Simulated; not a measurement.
# Ge2CeAg2, a composed functional: a self-consistent calculation at fixed positions

Program: an electronic-structure code (development build), plane waves with its own PAW datasets. The cell is strained, with displaced atoms. It was generated, and needn't be a real material.

## Input

Lengths are in Å, energies in eV and positions fractional. Keys for the starting density, mixing and convergence are left out.

```yaml
crystal:
  lattice:
    - [-0.003239, 4.328063, -0.003027]
    - [4.331467, -0.003239, -0.003308]
    - [2.168338, 2.166277, -5.552828]
  atoms:
    - { symbol: Ge, position: [0.376505, 0.379949, 0.229786] }
    - { symbol: Ge, position: [0.628009, 0.616374, 0.768495] }
    - { symbol: Ce, position: [0.013072, 0.053027, 0.003721] }
    - { symbol: Ag, position: [0.73766, 0.287017, 0.480129] }
    - { symbol: Ag, position: [0.206424, 0.726411, 0.512661] }
kpoints:
  mp_grid: { grid: [5, 5, 3], shift: [0.0, 0.5, 0.0] }
magnetization:
  spin_polarized: false
scf:
  occupations: { method: cold, width: 0.0455 }
  lower_state_search: "off"
hamiltonian:
  pseudopotentials: { kind: paw }
  xc: { exchange: pbe, correlation: lda }
basis:
  ecutwfc: 420
```

## Result

- Free energy: -30591.3392 eV per cell, -6118.2678 eV per atom (its zero depends on the PAW datasets)
- Energy extrapolated to zero smearing: -30591.3388 eV per cell
- Valence electrons: 78
- k-points at the start of the run: 38
- Spin: not polarised

Electrons near each atom are the smooth valence density's integral over a sphere (radii in Å: Ge 1.40, Ce 1.40, Ag 1.40). The spheres may overlap, only waves up to 11 Å⁻¹ are summed, and the values aren't ionic charges.

| Atom | Electrons |
|---|---|
| Ge 1 | 13.17 |
| Ge 2 | 13.18 |
| Ce 3 | 9.31 |
| Ag 4 | 18.26 |
| Ag 5 | 18.25 |

Long-wave Fourier components of the smooth valence density, as its integral over the cell times exp(-iG·r), in electrons:

| h k l | d, Å | Re | Im |
|---|---|---|---|
| 0 0 1 | 5.550 | -21.4 | -0.94 |
| 0 1 1 | 4.037 | -8.10 | -2.76 |
| 1 0 1 | 4.034 | -10.9 | -0.56 |
| 0 1 0 | 4.033 | -15.8 | -2.21 |
| 1 0 0 | 4.030 | -6.14 | 0.16 |
| 1 -1 0 | 3.064 | -0.86 | -4.88 |
| 1 1 1 | 3.059 | -1.19 | -5.89 |
| 0 1 2 | 2.815 | 14.5 | -1.32 |
| 1 0 2 | 2.814 | 11.1 | -1.12 |
| 0 1 -1 | 2.811 | 21.7 | -1.65 |
| 1 0 -1 | 2.810 | 10.9 | -1.19 |
| 0 0 2 | 2.775 | 9.14 | 0.67 |
| 1 -1 -1 | 2.682 | 27.7 | 5.47 |
| 1 -1 1 | 2.682 | 28.7 | 6.19 |

This state isn't known to be the ground state.
